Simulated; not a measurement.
# Nd2Co2SiP, PBE: a self-consistent calculation at fixed positions

Program: an electronic-structure code (development build), plane waves with its own PAW datasets. The cell is a crystal's, with a point defect. It was generated, and needn't be a real material.

## Input

Lengths are in Å, energies in eV and positions fractional. Keys for the starting density, mixing and convergence are left out.

```yaml
crystal:
  lattice:
    - [-2.008174, 3.28543, 4.468434]
    - [4.156297, -0.053982, 0.099482]
    - [1.925477, 3.032472, -4.332237]
  atoms:
    - { symbol: Nd, position: [0.305577, 0.824723, 0.661283] }
    - { symbol: Nd, position: [0.685107, 0.186626, 0.294821] }
    - { symbol: Co, position: [0.771002, 0.501128, 0.793601] }
    - { symbol: Co, position: [0.197631, 0.49997, 0.204062] }
    - { symbol: Si, position: [0.984501, 0.998236, 0.981158] }
    - { symbol: P, position: [0.493227, 0.514389, 0.514899] }
kpoints:
  mp_grid: { grid: [4, 5, 4], shift: [0.5, 0.0, 0.0] }
magnetization:
  spin_polarized: false
scf:
  occupations: { method: fermi_dirac }
  lower_state_search: "off"
hamiltonian:
  pseudopotentials: { kind: paw }
  xc: pbe
basis:
  ecutwfc: 420
```

## Result

- Free energy: -26304.3114 eV per cell, -4384.0519 eV per atom (its zero depends on the PAW datasets)
- Energy extrapolated to zero smearing: -26303.7120 eV per cell
- Valence electrons: 71
- k-points at the start of the run: 40
- Spin: not polarised

Electrons near each atom are the smooth valence density's integral over a sphere (radii in Å: Nd 1.40, Co 1.39, Si 1.40, P 1.39). The spheres may overlap, only waves up to 11 Å⁻¹ are summed, and the values aren't ionic charges.

| Atom | Electrons |
|---|---|
| Nd 1 | 11.71 |
| Nd 2 | 11.56 |
| Co 3 | 17.47 |
| Co 4 | 17.15 |
| Si 5 | 3.30 |
| P 6 | 6.85 |

Long-wave Fourier components of the smooth valence density, as its integral over the cell times exp(-iG·r), in electrons:

| h k l | d, Å | Re | Im |
|---|---|---|---|
| 1 0 0 | 5.258 | -1.87 | 0.55 |
| 0 0 1 | 5.040 | -0.93 | -0.43 |
| 1 0 -1 | 4.443 | 21.7 | 4.57 |
| 0 1 0 | 3.835 | -21.9 | 0.13 |
| 1 -1 -1 | 3.691 | -22.5 | -3.75 |
| 1 -1 0 | 3.513 | -17.6 | -1.15 |
| 0 1 1 | 3.425 | -18.9 | -1.87 |
| 1 0 1 | 3.156 | -5.53 | 0.09 |
| 1 1 0 | 2.803 | 5.04 | -0.61 |
| 0 1 -1 | 2.779 | 3.39 | -1.33 |
| 2 -1 -1 | 2.733 | 6.51 | -0.74 |
| 2 0 -1 | 2.729 | 14.0 | -0.26 |
| 1 0 -2 | 2.636 | 16.8 | -2.28 |
| 1 -1 -2 | 2.631 | 1.74 | -1.91 |

This state isn't known to be the ground state.
